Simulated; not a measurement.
# C2Rb2Pt, PBE: a self-consistent calculation at fixed positions

Program: an electronic-structure code (development build), plane waves with its own PAW datasets. The cell is a known structure type with other elements put in, at an estimated volume. It was generated, and needn't be a real material.

## Input

Lengths are in Å, energies in eV and positions fractional. Keys for the starting density, mixing and convergence are left out.

```yaml
crystal:
  lattice:
    - [5.592663, 0.0, 0.0]
    - [-2.796332, 4.843389, 0.0]
    - [0.0, 0.0, 5.194628]
  atoms:
    - { symbol: C, position: [0.0, 0.0, 0.3795] }
    - { symbol: C, position: [0.0, 0.0, 0.6205] }
    - { symbol: Rb, position: [0.3333, 0.6667, 0.2683] }
    - { symbol: Rb, position: [0.6667, 0.3333, 0.7317] }
    - { symbol: Pt, position: [0.0, 0.0, 0.0] }
kpoints:
  mp_grid: { grid: [4, 4, 4], shift: [0.0, 0.0, 0.5] }
magnetization:
  spin_polarized: false
scf:
  occupations: { method: fermi_dirac }
  lower_state_search: "off"
hamiltonian:
  pseudopotentials: { kind: paw }
  xc: pbe
basis:
  ecutwfc: 420
```

## Result

- Free energy: -19559.9569 eV per cell, -3911.9914 eV per atom (its zero depends on the PAW datasets)
- Energy extrapolated to zero smearing: -19559.9568 eV per cell
- Valence electrons: 44
- k-points at the start of the run: 20
- Spin: not polarised

Electrons near each atom are the smooth valence density's integral over a sphere (radii in Å: C 1.06, Rb 1.40, Pt 1.40). The spheres may overlap, only waves up to 11 Å⁻¹ are summed, and the values aren't ionic charges.

| Atom | Electrons |
|---|---|
| C 1 | 4.36 |
| C 2 | 4.36 |
| Rb 3 | 7.46 |
| Rb 4 | 7.46 |
| Pt 5 | 17.27 |

Long-wave Fourier components of the smooth valence density, as its integral over the cell times exp(-iG·r), in electrons:

| h k l | d, Å | Re | Im |
|---|---|---|---|
| 0 0 1 | 5.195 | 8.75 | 0.00 |
| 1 -1 0 | 4.843 | 15.1 | 0.00 |
| 0 1 0 | 4.843 | 15.2 | 0.00 |
| 1 0 0 | 4.843 | 15.2 | 0.00 |
| 1 -1 1 | 3.542 | 17.7 | 0.00 |
| 1 -1 -1 | 3.542 | 0.34 | 0.00 |
| 0 1 1 | 3.542 | 17.7 | 0.00 |
| 0 1 -1 | 3.542 | 0.34 | 0.00 |
| 1 0 1 | 3.542 | 0.34 | 0.00 |
| 1 0 -1 | 3.542 | 17.7 | 0.00 |
| 1 -2 0 | 2.796 | 21.8 | 0.00 |
| 2 -1 0 | 2.796 | 21.8 | 0.00 |
| 1 1 0 | 2.796 | 21.8 | 0.00 |
| 0 0 2 | 2.597 | 3.08 | 0.00 |

This state isn't known to be the ground state.
